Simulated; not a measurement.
# O8Cd4Si2, r2SCAN: a self-consistent calculation at fixed positions

Program: an electronic-structure code (development build), plane waves with its own PAW datasets. The cell is a known structure type with other elements put in, at an estimated volume. It was generated, and needn't be a real material.

## Input

Lengths are in Å, energies in eV and positions fractional. Keys for the starting density, mixing and convergence are left out.

```yaml
crystal:
  lattice:
    - [5.300492, 0.0, 0.0]
    - [0.0, 9.450283, 0.0]
    - [0.0, 0.0, 3.051654]
  atoms:
    - { symbol: O, position: [0.37, 0.31, 0.0] }
    - { symbol: O, position: [0.63, 0.69, 0.0] }
    - { symbol: O, position: [0.87, 0.19, 0.0] }
    - { symbol: O, position: [0.13, 0.81, 0.0] }
    - { symbol: Cd, position: [0.058, 0.32, 0.5] }
    - { symbol: Cd, position: [0.942, 0.68, 0.5] }
    - { symbol: Cd, position: [0.558, 0.18, 0.5] }
    - { symbol: Cd, position: [0.442, 0.82, 0.5] }
    - { symbol: Si, position: [0.0, 0.0, 0.0] }
    - { symbol: Si, position: [0.5, 0.5, 0.0] }
    - { symbol: O, position: [0.21, 0.05, 0.5] }
    - { symbol: O, position: [0.79, 0.95, 0.5] }
    - { symbol: O, position: [0.71, 0.45, 0.5] }
    - { symbol: O, position: [0.29, 0.55, 0.5] }
kpoints:
  mp_grid: { grid: [4, 2, 6], shift: [0.5, 0.5, 0.5] }
magnetization:
  spin_polarized: false
scf:
  occupations: { method: fermi_dirac, width: 0.0139 }
  lower_state_search: "off"
hamiltonian:
  pseudopotentials: { kind: paw }
  xc: r2scan
basis:
  ecutwfc: 500
```

## Result

- Free energy: -38902.8977 eV per cell, -2778.7784 eV per atom (its zero depends on the PAW datasets)
- Energy extrapolated to zero smearing: -38902.8977 eV per cell
- Valence electrons: 136
- k-points at the start of the run: 6
- Spin: not polarised

Electrons near each atom are the smooth valence density's integral over a sphere (radii in Å: O 0.95, Cd 1.40, Si 1.40). The spheres may overlap, only waves up to 11 Å⁻¹ are summed, and the values aren't ionic charges.

| Atom | Electrons |
|---|---|
| O 1 | 5.78 |
| O 2 | 5.78 |
| O 3 | 5.78 |
| O 4 | 5.78 |
| Cd 5 | 18.90 |
| Cd 6 | 18.90 |
| Cd 7 | 18.90 |
| Cd 8 | 18.90 |
| Si 9 | 4.35 |
| Si 10 | 4.35 |
| O 11 | 5.75 |
| O 12 | 5.75 |
| O 13 | 5.75 |
| O 14 | 5.75 |

Long-wave Fourier components of the smooth valence density, as its integral over the cell times exp(-iG·r), in electrons:

| h k l | d, Å | Re | Im |
|---|---|---|---|
| 0 2 0 | 4.725 | -36.7 | 0.00 |
| 1 1 0 | 4.623 | -11.6 | 0.00 |
| 1 -1 0 | 4.623 | -11.6 | 0.00 |
| 1 2 0 | 3.527 | 15.0 | 0.00 |
| 1 -2 0 | 3.527 | -15.0 | 0.00 |
| 0 0 1 | 3.052 | -52.9 | 0.00 |
| 1 3 0 | 2.708 | 38.5 | 0.00 |
| 1 -3 0 | 2.708 | 38.5 | 0.00 |
| 2 0 0 | 2.650 | 22.4 | 0.00 |
| 0 2 1 | 2.563 | 6.68 | 0.00 |
| 0 2 -1 | 2.563 | 6.68 | 0.00 |
| 2 1 0 | 2.552 | -16.4 | 0.00 |
| 2 -1 0 | 2.552 | 16.4 | 0.00 |
| 1 1 1 | 2.547 | 20.3 | 0.00 |

This state isn't known to be the ground state.
